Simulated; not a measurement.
# Fe2Lu2I8, r2SCAN: a self-consistent calculation at fixed positions

Program: an electronic-structure code (development build), plane waves with its own PAW datasets. The cell is a known structure type with other elements put in, then strained and with its atoms displaced. It was generated, and needn't be a real material.

## Input

Lengths are in Å, energies in eV and positions fractional. Keys for the starting density, mixing and convergence are left out.

```yaml
crystal:
  lattice:
    - [-1.634496, 0.050675, 8.0539]
    - [7.065465, 0.09035, -5.2e-05]
    - [2.806238, 6.651502, 4.089365]
  atoms:
    - { symbol: Fe, position: [0.521195, 0.740683, 0.002864] }
    - { symbol: Fe, position: [0.498964, 0.243211, 0.011583] }
    - { symbol: Lu, position: [0.130272, 0.899004, 0.742338] }
    - { symbol: Lu, position: [0.871073, 0.124954, 0.264401] }
    - { symbol: I, position: [0.807657, 0.70135, 0.641488] }
    - { symbol: I, position: [0.566992, 0.15314, 0.631853] }
    - { symbol: I, position: [0.207137, 0.283442, 0.358022] }
    - { symbol: I, position: [0.446684, 0.871024, 0.348609] }
    - { symbol: I, position: [0.727978, 0.497583, 0.126901] }
    - { symbol: I, position: [0.131521, 0.876667, 0.131703] }
    - { symbol: I, position: [0.258935, 0.495156, 0.869275] }
    - { symbol: I, position: [0.8923, 0.135519, 0.856023] }
kpoints:
  mp_grid: { grid: [3, 3, 3], shift: [0.0, 0.5, 0.0] }
magnetization:
  spin_polarized: false
scf:
  occupations: { method: cold, width: 0.0389 }
  lower_state_search: "off"
hamiltonian:
  pseudopotentials: { kind: paw }
  xc: r2scan
basis:
  ecutwfc: 500
```

## Result

- Free energy: -98685.0997 eV per cell, -8223.7583 eV per atom (its zero depends on the PAW datasets)
- Energy extrapolated to zero smearing: -98685.0972 eV per cell
- Valence electrons: 218
- k-points at the start of the run: 14
- Spin: not polarised

Electrons near each atom are the smooth valence density's integral over a sphere (radii in Å: Fe 1.40, Lu 1.40, I 1.40). The spheres may overlap, only waves up to 11 Å⁻¹ are summed, and the values aren't ionic charges.

| Atom | Electrons |
|---|---|
| Fe 1 | 14.97 |
| Fe 2 | 15.00 |
| Lu 3 | 22.66 |
| Lu 4 | 22.62 |
| I 5 | 15.12 |
| I 6 | 15.14 |
| I 7 | 15.14 |
| I 8 | 15.12 |
| I 9 | 15.16 |
| I 10 | 15.14 |
| I 11 | 15.15 |
| I 12 | 15.16 |

Long-wave Fourier components of the smooth valence density, as its integral over the cell times exp(-iG·r), in electrons:

| h k l | d, Å | Re | Im |
|---|---|---|---|
| 1 0 1 | 6.925 | 0.42 | 4.97 |
| 1 0 0 | 6.813 | 2.01 | 0.72 |
| 0 0 1 | 6.579 | 28.7 | -1.43 |
| 0 1 1 | 6.202 | -34.2 | 1.35 |
| 0 1 0 | 6.052 | 35.0 | -5.72 |
| 1 -1 0 | 5.858 | 6.45 | -3.20 |
| 1 1 1 | 4.798 | 2.33 | -1.95 |
| 1 -1 -1 | 4.401 | -17.0 | -3.04 |
| 1 -1 1 | 4.349 | 26.0 | 3.78 |
| 2 0 1 | 4.026 | 29.8 | -5.71 |
| 1 1 2 | 3.936 | -34.6 | 2.82 |
| 1 0 2 | 3.882 | -15.9 | 7.11 |
| 1 0 -1 | 3.822 | -16.1 | -6.22 |
| 1 1 0 | 3.820 | 31.2 | -4.71 |

This state isn't known to be the ground state.
